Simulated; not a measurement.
# KScTe6Cs2, PBE: a self-consistent calculation at fixed positions

Program: an electronic-structure code (development build), plane waves with its own PAW datasets. The cell is a known structure type with other elements put in, at an estimated volume. It was generated, and needn't be a real material.

## Input

Lengths are in Å, energies in eV and positions fractional. Keys for the starting density, mixing and convergence are left out.

```yaml
crystal:
  lattice:
    - [0.0, 5.462255, 5.462255]
    - [5.462255, 0.0, 5.462255]
    - [5.462255, 5.462255, 0.0]
  atoms:
    - { symbol: K, position: [0.5, 0.5, 0.5] }
    - { symbol: Sc, position: [0.0, 0.0, 0.0] }
    - { symbol: Te, position: [0.785, 0.215, 0.215] }
    - { symbol: Te, position: [0.215, 0.785, 0.215] }
    - { symbol: Te, position: [0.215, 0.785, 0.785] }
    - { symbol: Te, position: [0.785, 0.215, 0.785] }
    - { symbol: Te, position: [0.215, 0.215, 0.785] }
    - { symbol: Te, position: [0.785, 0.785, 0.215] }
    - { symbol: Cs, position: [0.25, 0.25, 0.25] }
    - { symbol: Cs, position: [0.75, 0.75, 0.75] }
kpoints:
  mp_grid: { grid: [3, 3, 3], shift: [0.0, 0.0, 0.0] }
magnetization:
  spin_polarized: false
scf:
  occupations: { method: fermi_dirac }
  lower_state_search: "off"
hamiltonian:
  pseudopotentials: { kind: paw }
  xc: pbe
basis:
  ecutwfc: 420
```

## Result

- Free energy: -56892.8884 eV per cell, -5689.2888 eV per atom (its zero depends on the PAW datasets)
- Energy extrapolated to zero smearing: -56892.7635 eV per cell
- Valence electrons: 134
- k-points at the start of the run: 4
- Spin: not polarised

Electrons near each atom are the smooth valence density's integral over a sphere (radii in Å: K 1.40, Sc 1.40, Te 1.40, Cs 1.40). The spheres may overlap, only waves up to 11 Å⁻¹ are summed, and the values aren't ionic charges.

| Atom | Electrons |
|---|---|
| K 1 | 7.99 |
| Sc 2 | 11.43 |
| Te 3 | 14.24 |
| Te 4 | 14.24 |
| Te 5 | 14.24 |
| Te 6 | 14.24 |
| Te 7 | 14.24 |
| Te 8 | 14.24 |
| Cs 9 | 6.70 |
| Cs 10 | 6.70 |

Long-wave Fourier components of the smooth valence density, as its integral over the cell times exp(-iG·r), in electrons:

| h k l | d, Å | Re | Im |
|---|---|---|---|
| 0 1 0 | 6.307 | 20.1 | 0.00 |
| 1 0 0 | 6.307 | 20.1 | 0.00 |
| 1 1 1 | 6.307 | 20.1 | 0.00 |
| 0 0 1 | 6.307 | 20.1 | 0.00 |
| 0 1 1 | 5.462 | 33.3 | 0.00 |
| 1 0 1 | 5.462 | 33.3 | 0.00 |
| 1 1 0 | 5.462 | 33.3 | 0.00 |
| 1 1 2 | 3.862 | 4.48 | 0.00 |
| 1 2 1 | 3.862 | 4.48 | 0.00 |
| 1 -1 0 | 3.862 | 4.48 | 0.00 |
| 2 1 1 | 3.862 | 4.48 | 0.00 |
| 0 1 -1 | 3.862 | 4.48 | 0.00 |
| 1 0 -1 | 3.862 | 4.48 | 0.00 |
| 1 2 0 | 3.294 | -1.98 | 0.00 |

This state isn't known to be the ground state.
